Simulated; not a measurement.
# S2CuLa, a composed functional: a self-consistent calculation at fixed positions

Program: an electronic-structure code (development build), plane waves with its own PAW datasets. The cell is a known structure type with other elements put in, at an estimated volume. It was generated, and needn't be a real material.

## Input

Lengths are in Å, energies in eV and positions fractional. Keys for the starting density, mixing and convergence are left out.

```yaml
crystal:
  lattice:
    - [1.96050432, 3.39568978, 0.0]
    - [-1.96050432, 3.39568978, 0.0]
    - [0.0, 0.0, 6.40460363]
  atoms:
    - { symbol: S, position: [0.3333, 0.3334, 0.776] }
    - { symbol: S, position: [0.6667, 0.6666, 0.2542] }
    - { symbol: Cu, position: [0.3333, 0.3334, 0.4126] }
    - { symbol: La, position: [0.0, 0.0, 0.0] }
kpoints:
  mp_grid: { grid: [5, 5, 3], shift: [0.0, 0.0, 0.5] }
magnetization:
  spin_polarized: false
scf:
  occupations: { method: fermi_dirac }
  lower_state_search: "off"
hamiltonian:
  pseudopotentials: { kind: paw }
  xc:
    exchange: { pbe: { weight: 1.0, kappa: 0.726, mu: 0.1972 } }
    correlation: pbe
basis:
  ecutwfc: 420
```

## Result

- Free energy: -14639.9416 eV per cell, -3659.9854 eV per atom (its zero depends on the PAW datasets)
- Energy extrapolated to zero smearing: -14639.9415 eV per cell
- Valence electrons: 42
- k-points at the start of the run: 24
- Spin: not polarised

Electrons near each atom are the smooth valence density's integral over a sphere (radii in Å: S 1.32, Cu 1.40, La 1.40). The spheres may overlap, only waves up to 11 Å⁻¹ are summed, and the values aren't ionic charges.

| Atom | Electrons |
|---|---|
| S 1 | 5.53 |
| S 2 | 5.49 |
| Cu 3 | 18.42 |
| La 4 | 8.40 |

Long-wave Fourier components of the smooth valence density, as the integral over the cell of the density times exp(-iG·r), in electrons:

| h k l | d, Å | Re | Im |
|---|---|---|---|
| 0 0 1 | 6.405 | -5.95 | -9.26 |
| 0 1 0 | 3.396 | -6.01 | -13.3 |
| 1 0 0 | 3.396 | -6.00 | -13.3 |
| 1 1 0 | 3.396 | -6.00 | 13.3 |
| 0 0 2 | 3.202 | 5.57 | 14.4 |
| 0 1 1 | 3.000 | 8.02 | 14.1 |
| 0 1 -1 | 3.000 | 12.0 | 6.50 |
| 1 0 1 | 3.000 | 8.01 | 14.1 |
| 1 0 -1 | 3.000 | 12.0 | 6.51 |
| 1 1 1 | 3.000 | 12.0 | -6.51 |
| 1 1 -1 | 3.000 | 8.01 | -14.1 |
| 0 1 2 | 2.330 | 11.3 | -11.0 |
| 0 1 -2 | 2.330 | -9.37 | 0.89 |
| 1 0 2 | 2.330 | 11.3 | -11.0 |

This state isn't known to be the ground state.
